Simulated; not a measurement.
# Ca8Cl8F8, r2SCAN: a self-consistent calculation at fixed positions

Program: an electronic-structure code (development build), plane waves with its own PAW datasets. The cell is disordered. It was generated, and needn't be a real material.

## Input

Lengths are in Å, energies in eV and positions fractional. Keys for the starting density, mixing and convergence are left out.

```yaml
crystal:
  lattice:
    - [6.547165, 0.367909, 1.267669]
    - [1.496634, 9.643181, 0.080557]
    - [0.599575, 1.614653, 7.102058]
  atoms:
    - { symbol: Ca, position: [0.108029, 0.824092, 0.363321] }
    - { symbol: Ca, position: [0.730506, 0.548726, 0.916351] }
    - { symbol: Ca, position: [0.007907, 0.358897, 0.230847] }
    - { symbol: Ca, position: [0.463389, 0.355698, 0.320308] }
    - { symbol: Ca, position: [0.51758, 0.938149, 0.574277] }
    - { symbol: Ca, position: [0.358576, 0.087014, 0.072159] }
    - { symbol: Ca, position: [0.820367, 0.098302, 0.150118] }
    - { symbol: Ca, position: [0.369494, 0.47856, 0.729738] }
    - { symbol: Cl, position: [0.905454, 0.656188, 0.2238] }
    - { symbol: Cl, position: [0.738736, 0.861382, 0.035276] }
    - { symbol: Cl, position: [0.88556, 0.281982, 0.77739] }
    - { symbol: Cl, position: [0.748747, 0.185043, 0.540219] }
    - { symbol: Cl, position: [0.973129, 0.775679, 0.770559] }
    - { symbol: Cl, position: [0.283982, 0.637278, 0.033715] }
    - { symbol: Cl, position: [0.496162, 0.635243, 0.341022] }
    - { symbol: Cl, position: [0.099627, 0.953331, 0.86017] }
    - { symbol: F, position: [0.943543, 0.60458, 0.563942] }
    - { symbol: F, position: [0.888871, 0.977414, 0.612871] }
    - { symbol: F, position: [0.386098, 0.83571, 0.005613] }
    - { symbol: F, position: [0.751394, 0.396314, 0.553716] }
    - { symbol: F, position: [0.495046, 0.852309, 0.277213] }
    - { symbol: F, position: [0.444491, 0.209154, 0.713859] }
    - { symbol: F, position: [0.135396, 0.285639, 0.88872] }
    - { symbol: F, position: [0.125111, 0.223269, 0.545165] }
kpoints:
  mp_grid: { grid: [3, 2, 3], shift: [0.5, 0.5, 0.5] }
magnetization:
  spin_polarized: false
scf:
  occupations: { method: fermi_dirac }
  lower_state_search: "off"
hamiltonian:
  pseudopotentials: { kind: paw }
  xc: r2scan
total_charge: 2
basis:
  ecutwfc: 500
```

## Result

- Free energy: -29741.4438 eV per cell, -1239.2268 eV per atom (its zero depends on the PAW datasets)
- Energy extrapolated to zero smearing: -29741.2467 eV per cell
- Valence electrons: 190
- k-points at the start of the run: 9
- Spin: not polarised

Electrons near each atom are the smooth valence density's integral over a sphere (radii in Å: Ca 1.40, Cl 1.28, F 0.96). The spheres may overlap, only waves up to 11 Å⁻¹ are summed, and the values aren't ionic charges.

| Atom | Electrons |
|---|---|
| Ca 1 | 8.31 |
| Ca 2 | 8.30 |
| Ca 3 | 8.36 |
| Ca 4 | 8.34 |
| Ca 5 | 8.17 |
| Ca 6 | 8.32 |
| Ca 7 | 8.43 |
| Ca 8 | 8.25 |
| Cl 9 | 6.30 |
| Cl 10 | 6.27 |
| Cl 11 | 6.20 |
| Cl 12 | 6.25 |
| Cl 13 | 6.29 |
| Cl 14 | 6.23 |
| Cl 15 | 6.31 |
| Cl 16 | 6.25 |
| F 17 | 6.65 |
| F 18 | 6.68 |
| F 19 | 6.71 |
| F 20 | 6.70 |
| F 21 | 6.73 |
| F 22 | 6.70 |
| F 23 | 6.68 |
| F 24 | 6.65 |

Long-wave Fourier components of the smooth valence density, as its integral over the cell times exp(-iG·r), in electrons:

| h k l | d, Å | Re | Im |
|---|---|---|---|
| 0 1 0 | 9.369 | 4.03 | -2.62 |
| 0 0 1 | 6.889 | -2.16 | 3.11 |
| 1 0 0 | 6.345 | 5.32 | 3.95 |
| 0 1 1 | 6.146 | 18.7 | 9.34 |
| 1 1 0 | 5.663 | -1.14 | -5.78 |
| 1 0 1 | 5.350 | -3.13 | -2.56 |
| 1 1 1 | 5.323 | -13.1 | -9.23 |
| 0 1 -1 | 5.100 | -8.52 | 11.3 |
| 1 -1 0 | 4.921 | -2.85 | 0.36 |
| 0 2 0 | 4.684 | -9.74 | 12.6 |
| 0 2 1 | 4.277 | 3.39 | -0.57 |
| 1 0 -1 | 4.193 | -2.08 | -19.4 |
| 1 -1 1 | 4.175 | 12.3 | 17.1 |
| 1 2 1 | 4.137 | -2.44 | -3.45 |

This state isn't known to be the ground state.
